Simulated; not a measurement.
# HgI, PBE: a self-consistent calculation at fixed positions

Program: an electronic-structure code (development build), plane waves with its own PAW datasets. The cell is a known structure type with other elements put in, then strained and with its atoms displaced. It was generated, and needn't be a real material.

## Input

Lengths are in Å, energies in eV and positions fractional. Keys for the starting density, mixing and convergence are left out.

```yaml
crystal:
  lattice:
    - [3.967897, 0.014, -0.015164]
    - [0.014, 4.00958, -0.008642]
    - [-0.015164, -0.008642, 3.97408]
  atoms:
    - { symbol: Hg, position: [0.006184, 0.984975, 0.966554] }
    - { symbol: I, position: [0.481533, 0.520771, 0.525199] }
kpoints:
  mp_grid: { grid: [5, 5, 5], shift: [0.5, 0.0, 0.5] }
magnetization:
  spin_polarized: false
scf:
  occupations: { method: fermi_dirac }
  lower_state_search: "off"
hamiltonian:
  pseudopotentials: { kind: paw }
  xc: pbe
basis:
  ecutwfc: 420
```

## Result

- Free energy: -21326.3003 eV per cell, -10663.1501 eV per atom (its zero depends on the PAW datasets)
- Energy extrapolated to zero smearing: -21326.2910 eV per cell
- Valence electrons: 37
- k-points at the start of the run: 63
- Spin: not polarised

Electrons near each atom are the smooth valence density's integral over a sphere (radii in Å: Hg 1.40, I 1.40). The spheres may overlap, only waves up to 11 Å⁻¹ are summed, and the values aren't ionic charges.

| Atom | Electrons |
|---|---|
| Hg 1 | 18.41 |
| I 2 | 15.01 |

Long-wave Fourier components of the smooth valence density, as its integral over the cell times exp(-iG·r), in electrons:

| h k l | d, Å | Re | Im |
|---|---|---|---|
| 0 1 0 | 4.010 | 2.77 | 3.04 |
| 0 0 1 | 3.974 | 2.54 | 5.08 |
| 1 0 0 | 3.968 | 2.79 | -2.01 |
| 1 1 0 | 2.830 | 21.4 | 0.52 |
| 0 1 -1 | 2.829 | 21.4 | -1.11 |
| 1 0 -1 | 2.819 | 20.7 | -0.34 |
| 0 1 1 | 2.817 | 20.4 | 0.83 |
| 1 -1 0 | 2.810 | 20.9 | 0.75 |
| 1 0 1 | 2.797 | 21.0 | 1.61 |
| 1 1 -1 | 2.315 | 1.83 | -2.59 |
| 1 -1 -1 | 2.297 | 1.89 | -6.23 |
| 1 1 1 | 2.296 | 1.61 | 3.82 |
| 1 -1 1 | 2.292 | 1.83 | 0.05 |
| 0 2 0 | 2.005 | 13.9 | -0.19 |

This state isn't known to be the ground state.
